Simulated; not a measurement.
# EuCl2, PBE +U: a self-consistent calculation at fixed positions

Program: an electronic-structure code (development build), plane waves with its own PAW datasets. The cell is a known structure type with other elements put in, at an estimated volume. It was generated, and needn't be a real material.

## Input

Lengths are in Å, energies in eV and positions fractional. Keys for the starting density, mixing and convergence are left out.

```yaml
crystal:
  lattice:
    - [0.0, 3.52385804, 3.52385804]
    - [3.52385804, 0.0, 3.52385804]
    - [3.52385804, 3.52385804, 0.0]
  atoms:
    - { symbol: Eu, position: [0.0, 0.0, 0.0], spin: 7.0 }
    - { symbol: Cl, position: [0.25, 0.25, 0.25] }
    - { symbol: Cl, position: [0.75, 0.75, 0.75] }
kpoints:
  mp_grid: { grid: [5, 5, 5], shift: [0.0, 0.0, 0.0] }
magnetization:
  spin_polarized: true
scf:
  occupations: { method: fermi_dirac, width: 0.0107 }
hamiltonian:
  pseudopotentials: { kind: paw }
  xc: pbe
  hubbard:
    projectors: all-electron-ortho-atomic
    sites: [{ species: Eu, l: f, u_eff: 3.95 }]
basis:
  ecutwfc: 420
```

## Result

- Free energy: -10932.5652 eV per cell, -3644.1884 eV per atom (its zero depends on the PAW datasets)
- Energy extrapolated to zero smearing: -10932.5652 eV per cell
- Valence electrons: 31
- k-points at the start of the run: 10
- Spin: collinear
- Total spin moment of the cell: about 7.0 μB

Electrons near each atom are the smooth valence density's integral over a sphere (radii in Å: Eu 1.40, Cl 1.28). The spheres may overlap, only waves up to 11 Å⁻¹ are summed, and the values aren't ionic charges. The spin moments are the program's own, from other spheres that don't overlap.

| Atom | Electrons | Spin moment, μB |
|---|---|---|
| Eu 1 | 14.76 | 6.91 |
| Cl 2 | 6.25 | -0.01 |
| Cl 3 | 6.25 | -0.01 |

Eigenvalues of the Hubbard occupation matrices (spin up; spin down):

- Eu 1 4f: 1.00 1.00 1.00 1.00 1.00 1.00 1.00; 0.00 0.00 0.00 0.00 0.00 0.00 0.00

Long-wave Fourier components of the smooth valence density, as the integral over the cell of the density times exp(-iG·r), in electrons:

| h k l | d, Å | Re | Im |
|---|---|---|---|
| 0 0 1 | 4.069 | 12.1 | 0.00 |
| 0 1 0 | 4.069 | 12.1 | 0.00 |
| 1 0 0 | 4.069 | 12.1 | 0.00 |
| 1 1 1 | 4.069 | 12.1 | 0.00 |
| 0 1 1 | 3.524 | 2.41 | 0.00 |
| 1 0 1 | 3.524 | 2.41 | 0.00 |
| 1 1 0 | 3.524 | 2.41 | 0.00 |
| 0 1 -1 | 2.492 | 13.3 | 0.00 |
| 1 0 -1 | 2.492 | 13.3 | 0.00 |
| 1 1 2 | 2.492 | 13.3 | 0.00 |
| 1 2 1 | 2.492 | 13.3 | 0.00 |
| 1 -1 0 | 2.492 | 13.3 | 0.00 |
| 2 1 1 | 2.492 | 13.3 | 0.00 |
| 1 2 2 | 2.125 | 6.70 | 0.00 |

This state isn't known to be the ground state.
